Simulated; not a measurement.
# BaMg2Li2Si2, PBEsol with spin-orbit coupling: a self-consistent calculation at fixed positions

Program: an electronic-structure code (development build), plane waves with its own PAW datasets. The cell is strained, with displaced atoms. It was generated, and needn't be a real material.

## Input

Lengths are in Å, energies in eV and positions fractional. Keys for the starting density, mixing and convergence are left out.

```yaml
crystal:
  lattice:
    - [2.238591, 3.971467, 0.095524]
    - [-2.242278, 3.973595, -0.01408]
    - [-2.033142, 1.414433, 8.97192]
  atoms:
    - { symbol: Ba, position: [0.996535, 0.992289, 0.989242] }
    - { symbol: Mg, position: [0.865928, 0.297203, 0.571946] }
    - { symbol: Mg, position: [0.131272, 0.720108, 0.412724] }
    - { symbol: Li, position: [0.499286, 0.098859, 0.283435] }
    - { symbol: Li, position: [0.56264, 0.882784, 0.711429] }
    - { symbol: Si, position: [0.724472, 0.461573, 0.255562] }
    - { symbol: Si, position: [0.19641, 0.570396, 0.71783] }
kpoints:
  mp_grid: { grid: [5, 5, 2], shift: [0.0, 0.0, 0.5] }
magnetization:
  noncollinear: true
  spin_orbit: true
scf:
  occupations: { method: fermi_dirac }
hamiltonian:
  pseudopotentials: { kind: paw_fr }
  xc: pbesol
basis:
  ecutwfc: 420
```

## Result

- Free energy: -11342.1880 eV per cell, -1620.3126 eV per atom (its zero depends on the PAW datasets)
- Energy extrapolated to zero smearing: -11342.1594 eV per cell
- Valence electrons: 44
- k-points at the start of the run: 25
- Spin: spinor wavefunctions, with every site's spin moment under 0.01 μB

Electrons near each atom are the smooth valence density's integral over a sphere (radii in Å: Ba 1.40, Mg 1.40, Li 1.40, Si 1.40). The spheres may overlap, only waves up to 11 Å⁻¹ are summed, and the values aren't ionic charges.

| Atom | Electrons |
|---|---|
| Ba 1 | 7.35 |
| Mg 2 | 8.92 |
| Mg 3 | 8.95 |
| Li 4 | 2.89 |
| Li 5 | 2.82 |
| Si 6 | 3.14 |
| Si 7 | 3.16 |

Long-wave Fourier components of the smooth valence density, as its integral over the cell times exp(-iG·r), in electrons:

| h k l | d, Å | Re | Im |
|---|---|---|---|
| 0 0 1 | 9.004 | -10.1 | -0.32 |
| 0 0 2 | 4.502 | 5.81 | 0.71 |
| 1 1 0 | 3.918 | 11.1 | 0.67 |
| 1 0 0 | 3.886 | 11.9 | 1.13 |
| 0 1 1 | 3.846 | 11.3 | 0.26 |
| 1 1 1 | 3.832 | 2.47 | -0.57 |
| 0 1 0 | 3.782 | 0.85 | 1.00 |
| 1 0 -1 | 3.695 | -0.78 | -1.06 |
| 1 0 1 | 3.453 | -6.83 | 0.59 |
| 1 1 -1 | 3.394 | -7.16 | 1.59 |
| 0 1 2 | 3.334 | -8.79 | 0.18 |
| 1 1 2 | 3.231 | 0.21 | 0.23 |
| 0 1 -1 | 3.212 | 2.97 | 0.17 |
| 1 0 -2 | 3.087 | 3.14 | -0.74 |

This state isn't known to be the ground state.
